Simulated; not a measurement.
# YS, PBE: a self-consistent calculation at fixed positions

Program: an electronic-structure code (development build), plane waves with its own PAW datasets. The cell is a known structure type with other elements put in, at an estimated volume. It was generated, and needn't be a real material.

## Input

Lengths are in Å, energies in eV and positions fractional. Keys for the starting density, mixing and convergence are left out.

```yaml
crystal:
  lattice:
    - [0.0, 2.86556, 2.86556]
    - [2.86556, 0.0, 2.86556]
    - [2.86556, 2.86556, 0.0]
  atoms:
    - { symbol: "Y", position: [0.0, 0.0, 0.0] }
    - { symbol: S, position: [0.5, 0.5, 0.5] }
kpoints:
  mp_grid: { grid: [5, 5, 5], shift: [0.0, 0.0, 0.0] }
magnetization:
  spin_polarized: false
scf:
  occupations: { method: fermi_dirac, width: 0.02 }
  lower_state_search: "off"
hamiltonian:
  pseudopotentials: { kind: paw }
  xc: pbe
basis:
  ecutwfc: 420
```

## Result

- Free energy: -4754.6636 eV per cell, -2377.3318 eV per atom (its zero depends on the PAW datasets)
- Energy extrapolated to zero smearing: -4754.6606 eV per cell
- Valence electrons: 17
- k-points at the start of the run: 10
- Spin: not polarised

Electrons near each atom are the smooth valence density's integral over a sphere (radii in Å: Y 1.40, S 1.32). The spheres may overlap, only waves up to 11 Å⁻¹ are summed, and the values aren't ionic charges.

| Atom | Electrons |
|---|---|
| Y 1 | 8.84 |
| S 2 | 5.40 |

Long-wave Fourier components of the smooth valence density, as its integral over the cell times exp(-iG·r), in electrons:

| h k l | d, Å | Re | Im |
|---|---|---|---|
| 0 0 1 | 3.309 | 2.71 | 0.00 |
| 0 1 0 | 3.309 | 2.71 | 0.00 |
| 1 0 0 | 3.309 | 2.71 | 0.00 |
| 1 1 1 | 3.309 | 2.71 | 0.00 |
| 0 1 1 | 2.866 | 7.37 | 0.00 |
| 1 0 1 | 2.866 | 7.37 | 0.00 |
| 1 1 0 | 2.866 | 7.37 | 0.00 |
| 1 2 1 | 2.026 | 3.76 | 0.00 |
| 2 1 1 | 2.026 | 3.76 | 0.00 |
| 0 1 -1 | 2.026 | 3.76 | 0.00 |
| 1 0 -1 | 2.026 | 3.76 | 0.00 |
| 1 1 2 | 2.026 | 3.76 | 0.00 |
| 1 -1 0 | 2.026 | 3.76 | 0.00 |
| 0 1 2 | 1.728 | 1.76 | 0.00 |

This state isn't known to be the ground state.
